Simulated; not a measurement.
# Gd3Li3Sn3, PBE: a self-consistent calculation at fixed positions

Program: an electronic-structure code (development build), plane waves with its own PAW datasets. The cell is a known structure type with other elements put in, at an estimated volume. It was generated, and needn't be a real material.

## Input

Lengths are in Å, energies in eV and positions fractional. Keys for the starting density, mixing and convergence are left out.

```yaml
crystal:
  lattice:
    - [2.49330071, 4.31852022, 0.0]
    - [-2.49330071, 4.31852022, 0.0]
    - [0.0, 0.0, 11.07333718]
  atoms:
    - { symbol: Gd, position: [0.0, 0.0, 0.3334] }
    - { symbol: Gd, position: [0.0, 0.0, 0.6666] }
    - { symbol: Gd, position: [0.0, 0.0, 0.0] }
    - { symbol: Li, position: [0.3333, 0.3334, 0.196] }
    - { symbol: Li, position: [0.3334, 0.3333, 0.804] }
    - { symbol: Li, position: [0.6667, 0.6666, 0.5] }
    - { symbol: Sn, position: [0.6667, 0.6666, 0.1544] }
    - { symbol: Sn, position: [0.6666, 0.6667, 0.8456] }
    - { symbol: Sn, position: [0.3333, 0.3334, 0.5] }
kpoints:
  mp_grid: { grid: [4, 4, 2], shift: [0.0, 0.0, 0.5] }
magnetization:
  spin_polarized: true
scf:
  occupations: { method: fermi_dirac }
hamiltonian:
  pseudopotentials: { kind: paw }
  xc: pbe
basis:
  ecutwfc: 420
```

## Result

- Free energy: -46688.7441 eV per cell, -5187.6382 eV per atom (its zero depends on the PAW datasets)
- Energy extrapolated to zero smearing: -46688.5890 eV per cell
- Valence electrons: 105
- k-points at the start of the run: 16
- Spin: collinear
- Total spin moment of the cell: about 21.8 μB

Electrons near each atom are the smooth valence density's integral over a sphere (radii in Å: Gd 1.40, Li 1.40, Sn 1.40). The spheres may overlap, only waves up to 11 Å⁻¹ are summed, and the values aren't ionic charges. The spin moments are the program's own, from other spheres that don't overlap.

| Atom | Electrons | Spin moment, μB |
|---|---|---|
| Gd 1 | 15.62 | 7.03 |
| Gd 2 | 15.62 | 7.03 |
| Gd 3 | 15.64 | 7.04 |
| Li 4 | 2.66 | 0.00 |
| Li 5 | 2.66 | 0.00 |
| Li 6 | 2.66 | 0.01 |
| Sn 7 | 12.27 | -0.02 |
| Sn 8 | 12.27 | -0.02 |
| Sn 9 | 12.29 | -0.05 |

Long-wave Fourier components of the smooth valence density, as its integral over the cell times exp(-iG·r), in electrons:

| h k l | d, Å | Re | Im |
|---|---|---|---|
| 0 0 1 | 11.073 | 0.76 | 0.00 |
| 0 0 2 | 5.537 | 1.90 | 0.00 |
| 0 1 0 | 4.319 | 20.7 | 7.18 |
| 1 0 0 | 4.319 | 20.7 | 7.18 |
| 1 1 0 | 4.319 | 20.7 | -7.18 |
| 0 1 1 | 4.023 | -0.27 | 15.6 |
| 0 1 -1 | 4.023 | -0.26 | 15.6 |
| 1 0 1 | 4.023 | -0.27 | 15.6 |
| 1 0 -1 | 4.023 | -0.27 | 15.6 |
| 1 1 1 | 4.023 | -0.27 | -15.6 |
| 1 1 -1 | 4.023 | -0.27 | -15.6 |
| 0 0 3 | 3.691 | 2.10 | 0.00 |
| 0 1 2 | 3.405 | -0.67 | -9.11 |
| 0 1 -2 | 3.405 | -0.67 | -9.12 |

This state isn't known to be the ground state.
